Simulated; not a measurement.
# Zr4Cl4, a composed functional: a self-consistent calculation at fixed positions

Program: an electronic-structure code (development build), plane waves with its own PAW datasets. The cell is a crystal's, with a point defect. It was generated, and needn't be a real material.

## Input

Lengths are in Å, energies in eV and positions fractional. Keys for the starting density, mixing and convergence are left out.

```yaml
crystal:
  lattice:
    - [4.345693, 4.50677, -4.265688]
    - [-4.205338, 4.215963, 4.115236]
    - [4.414524, -0.005049, 4.329471]
  atoms:
    - { symbol: Zr, position: [0.987721, 0.014859, 0.986999] }
    - { symbol: Zr, position: [0.512171, 0.518378, 0.011685] }
    - { symbol: Zr, position: [0.757793, 0.248231, 0.478104] }
    - { symbol: Cl, position: [0.257954, 0.739374, 0.482309] }
    - { symbol: Cl, position: [0.236112, 0.26547, 0.509544] }
    - { symbol: Cl, position: [0.748228, 0.748636, 0.531589] }
    - { symbol: Zr, position: [0.492522, 0.990123, 0.986444] }
    - { symbol: Cl, position: [0.997888, 0.53315, 0.030929] }
kpoints:
  mp_grid: { grid: [3, 3, 3], shift: [0.0, 0.0, 0.0] }
magnetization:
  spin_polarized: false
scf:
  occupations: { method: methfessel_paxton, width: 0.103 }
  lower_state_search: "off"
hamiltonian:
  pseudopotentials: { kind: paw }
  xc: { exchange: b88, correlation: lda }
basis:
  ecutwfc: 420
```

## Result

- Free energy: -21372.9365 eV per cell, -2671.6171 eV per atom (its zero depends on the PAW datasets)
- Energy extrapolated to zero smearing: -21372.9337 eV per cell
- Valence electrons: 76
- k-points at the start of the run: 14
- Spin: not polarised

Electrons near each atom are the smooth valence density's integral over a sphere (radii in Å: Zr 1.40, Cl 1.28). The spheres may overlap, only waves up to 11 Å⁻¹ are summed, and the values aren't ionic charges.

| Atom | Electrons |
|---|---|
| Zr 1 | 9.61 |
| Zr 2 | 9.63 |
| Zr 3 | 9.60 |
| Cl 4 | 6.11 |
| Cl 5 | 6.10 |
| Cl 6 | 6.11 |
| Zr 7 | 9.65 |
| Cl 8 | 6.11 |

Long-wave Fourier components of the smooth valence density, as its integral over the cell times exp(-iG·r), in electrons:

| h k l | d, Å | Re | Im |
|---|---|---|---|
| 1 0 0 | 7.210 | -3.34 | 5.04 |
| 0 1 0 | 6.888 | 3.15 | -1.62 |
| 0 0 1 | 6.182 | 7.27 | -0.74 |
| 1 -1 0 | 5.980 | -0.34 | 3.26 |
| 1 0 1 | 4.716 | -3.96 | -1.95 |
| 1 0 -1 | 4.670 | -3.71 | -1.05 |
| 0 1 -1 | 4.632 | 5.11 | 1.66 |
| 0 1 1 | 4.571 | 3.12 | 7.44 |
| 1 1 0 | 4.358 | 5.76 | -1.45 |
| 1 -1 1 | 4.341 | 5.55 | 2.08 |
| 1 -1 -1 | 4.256 | 5.95 | -4.57 |
| 2 -1 0 | 3.693 | 3.27 | -1.40 |
| 2 0 0 | 3.605 | 4.69 | 0.74 |
| 1 1 -1 | 3.566 | -0.22 | 1.16 |

This state isn't known to be the ground state.
